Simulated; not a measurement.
# OCm, r2SCANh: a self-consistent calculation at fixed positions

Program: an electronic-structure code (development build), plane waves with its own PAW datasets. The cell is a crystal's, with a point defect. It was generated, and needn't be a real material.

## Input

Lengths are in Å, energies in eV and positions fractional. Keys for the starting density, mixing and convergence are left out.

```yaml
crystal:
  lattice:
    - [0.03008, 2.570624, 2.526563]
    - [2.552096, 0.052893, 2.50375]
    - [2.54765, 2.543364, 0.05734]
  atoms:
    - { symbol: O, position: [0.910923, 0.054897, 0.008527], spin: 0.0 }
    - { symbol: Cm, position: [0.562812, 0.578785, 0.432413], spin: 7.0 }
kpoints:
  mp_grid: { grid: [4, 4, 4], shift: [0, 0, 0] }
magnetization:
  spin_polarized: true
scf:
  occupations: { method: fermi_dirac }
hamiltonian:
  pseudopotentials: { kind: paw }
  xc: r2scanh
basis:
  ecutwfc: 500
```

## Result

The hybrid ran on the mesh above. Its free energy and density were then corrected to a 6×6×6 mesh, by adding the change that an r2SCAN run showed between the two meshes.

- Free energy: -16767.1008 eV per cell, -8383.5504 eV per atom (its zero depends on the PAW datasets)
- Valence electrons: 24
- k-points at the start of the run: 36
- Spin: collinear
- Total spin moment of the cell: about 6.4 μB

Electrons near each atom are the smooth valence density's integral over a sphere (radii in Å: O 0.95, Cm 1.40). The spheres may overlap, only waves up to 11 Å⁻¹ are summed, and the values aren't ionic charges. The spin moments are the program's own, from other spheres that don't overlap.

| Atom | Electrons | Spin moment, μB |
|---|---|---|
| O 1 | 5.77 | -0.06 |
| Cm 2 | 15.65 | 5.82 |

Long-wave Fourier components of the smooth valence density, as the integral over the cell of the density times exp(-iG·r), in electrons:

| h k l | d, Å | Re | Im |
|---|---|---|---|
| 1 1 1 | 2.961 | -4.09 | 4.99 |
| 1 0 0 | 2.914 | -4.89 | 5.91 |
| 0 1 0 | 2.878 | -3.97 | 2.86 |
| 0 0 1 | 2.871 | -3.99 | -4.03 |
| 0 1 1 | 2.535 | 11.6 | -2.10 |
| 1 0 1 | 2.530 | 11.4 | 2.16 |
| 1 1 0 | 2.485 | 8.68 | -5.12 |
| 2 1 1 | 1.802 | 4.87 | -1.60 |
| 1 1 2 | 1.799 | 7.02 | 0.11 |
| 1 2 1 | 1.787 | 5.02 | -3.98 |
| 1 -1 0 | 1.782 | 5.90 | 2.46 |
| 1 0 -1 | 1.763 | 4.94 | -1.60 |
| 0 1 -1 | 1.745 | 4.84 | -3.93 |
| 2 1 2 | 1.543 | -1.23 | 2.42 |

This state isn't known to be the ground state. The atoms' spin moments are those before the correction to the finer mesh. An open f shell has many self-consistent states, and a run often ends in a higher one.
